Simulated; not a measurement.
# PtAs, PBE0: a self-consistent calculation at fixed positions

Program: an electronic-structure code (development build), plane waves with its own PAW datasets. The cell is a known structure type with other elements put in, at an estimated volume. It was generated, and needn't be a real material.

## Input

Lengths are in Å, energies in eV and positions fractional. Keys for the starting density, mixing and convergence are left out.

```yaml
crystal:
  lattice:
    - [0.0, 2.66518, 2.66518]
    - [2.66518, 0.0, 2.66518]
    - [2.66518, 2.66518, 0.0]
  atoms:
    - { symbol: Pt, position: [0.5, 0.5, 0.5] }
    - { symbol: As, position: [0.0, 0.0, 0.0] }
kpoints:
  mp_grid: { grid: [4, 4, 4], shift: [0, 0, 0] }
magnetization:
  spin_polarized: false
scf:
  occupations: { method: fermi_dirac, width: 0.1451 }
hamiltonian:
  pseudopotentials: { kind: paw }
  xc: pbe0
basis:
  ecutwfc: 420
```

## Result

The hybrid ran on the mesh above. Its free energy and density were then corrected to a 6×6×6 mesh, by adding the change that a PBE run showed between the two meshes.

- Free energy: -17379.7435 eV per cell, -8689.8717 eV per atom (its zero depends on the PAW datasets)
- Valence electrons: 33
- k-points at the start of the run: 8
- Spin: not polarised

Electrons near each atom are the smooth valence density's integral over a sphere (radii in Å: Pt 1.40, As 1.40). The spheres may overlap, only waves up to 11 Å⁻¹ are summed, and the values aren't ionic charges.

| Atom | Electrons |
|---|---|
| Pt 1 | 16.97 |
| As 2 | 14.01 |

Long-wave Fourier components of the smooth valence density, as its integral over the cell times exp(-iG·r), in electrons:

| h k l | d, Å | Re | Im |
|---|---|---|---|
| 0 0 1 | 3.078 | -0.99 | 0.00 |
| 0 1 0 | 3.078 | -0.99 | 0.00 |
| 1 0 0 | 3.078 | -0.99 | 0.00 |
| 1 1 1 | 3.078 | -0.99 | 0.00 |
| 0 1 1 | 2.665 | 18.8 | 0.00 |
| 1 0 1 | 2.665 | 18.8 | 0.00 |
| 1 1 0 | 2.665 | 18.8 | 0.00 |
| 0 1 -1 | 1.885 | 12.4 | 0.00 |
| 1 0 -1 | 1.885 | 12.4 | 0.00 |
| 1 1 2 | 1.885 | 12.4 | 0.00 |
| 1 2 1 | 1.885 | 12.4 | 0.00 |
| 1 -1 0 | 1.885 | 12.4 | 0.00 |
| 2 1 1 | 1.885 | 12.4 | 0.00 |
| 0 1 2 | 1.607 | 1.58 | 0.00 |

This state isn't known to be the ground state.
